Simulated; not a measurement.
# Sc2Te2, r2SCAN: a self-consistent calculation at fixed positions

Program: an electronic-structure code (development build), plane waves with its own PAW datasets. The cell is a known structure type with other elements put in, at an estimated volume, with no exact symmetry. It was generated, and needn't be a real material.

## Input

Lengths are in Å, energies in eV and positions fractional. Keys for the starting density, mixing and convergence are left out.

```yaml
crystal:
  lattice:
    - [4.07402197, 0.07022147, 0.01337226]
    - [-1.97619811, 3.53405312, -0.0954681]
    - [0.02184921, -0.16750354, 6.7341974]
  atoms:
    - { symbol: Sc, position: [0.079111, 0.077965, 0.011826] }
    - { symbol: Sc, position: [0.009055, 0.038783, 0.522487] }
    - { symbol: Te, position: [0.293928, 0.683201, 0.278021] }
    - { symbol: Te, position: [0.611743, 0.292868, 0.73184] }
kpoints:
  mp_grid: { grid: [5, 5, 3], shift: [0.5, 0.0, 0.0] }
magnetization:
  spin_polarized: false
scf:
  occupations: { method: gaussian, width: 0.0137 }
  lower_state_search: "off"
hamiltonian:
  pseudopotentials: { kind: paw }
  xc: r2scan
basis:
  ecutwfc: 500
```

## Result

- Free energy: -18274.9751 eV per cell, -4568.7438 eV per atom (its zero depends on the PAW datasets)
- Energy extrapolated to zero smearing: -18274.9750 eV per cell
- Valence electrons: 54
- k-points at the start of the run: 38
- Spin: not polarised

Electrons near each atom are the smooth valence density's integral over a sphere (radii in Å: Sc 1.40, Te 1.40). The spheres may overlap, only waves up to 11 Å⁻¹ are summed, and the values aren't ionic charges.

| Atom | Electrons |
|---|---|
| Sc 1 | 9.55 |
| Sc 2 | 9.79 |
| Te 3 | 14.37 |
| Te 4 | 14.43 |

Long-wave Fourier components of the smooth valence density, as the integral over the cell of the density times exp(-iG·r), in electrons:

| h k l | d, Å | Re | Im |
|---|---|---|---|
| 0 0 1 | 6.728 | -4.06 | 0.77 |
| 1 0 0 | 3.590 | 2.42 | -7.39 |
| 0 1 0 | 3.564 | 6.14 | -5.76 |
| 1 -1 0 | 3.485 | 1.49 | -1.59 |
| 0 0 2 | 3.364 | -6.53 | -1.73 |
| 0 1 -1 | 3.217 | -18.2 | -3.93 |
| 1 0 -1 | 3.191 | 16.5 | 2.50 |
| 1 0 1 | 3.143 | -15.2 | -6.15 |
| 1 -1 1 | 3.134 | 16.7 | 2.41 |
| 0 1 1 | 3.087 | 18.3 | -0.15 |
| 1 -1 -1 | 3.056 | -12.6 | -5.00 |
| 0 1 -2 | 2.510 | 19.6 | -0.32 |
| 1 0 -2 | 2.477 | 14.1 | 0.92 |
| 1 -1 2 | 2.459 | 15.7 | -0.43 |

This state isn't known to be the ground state.
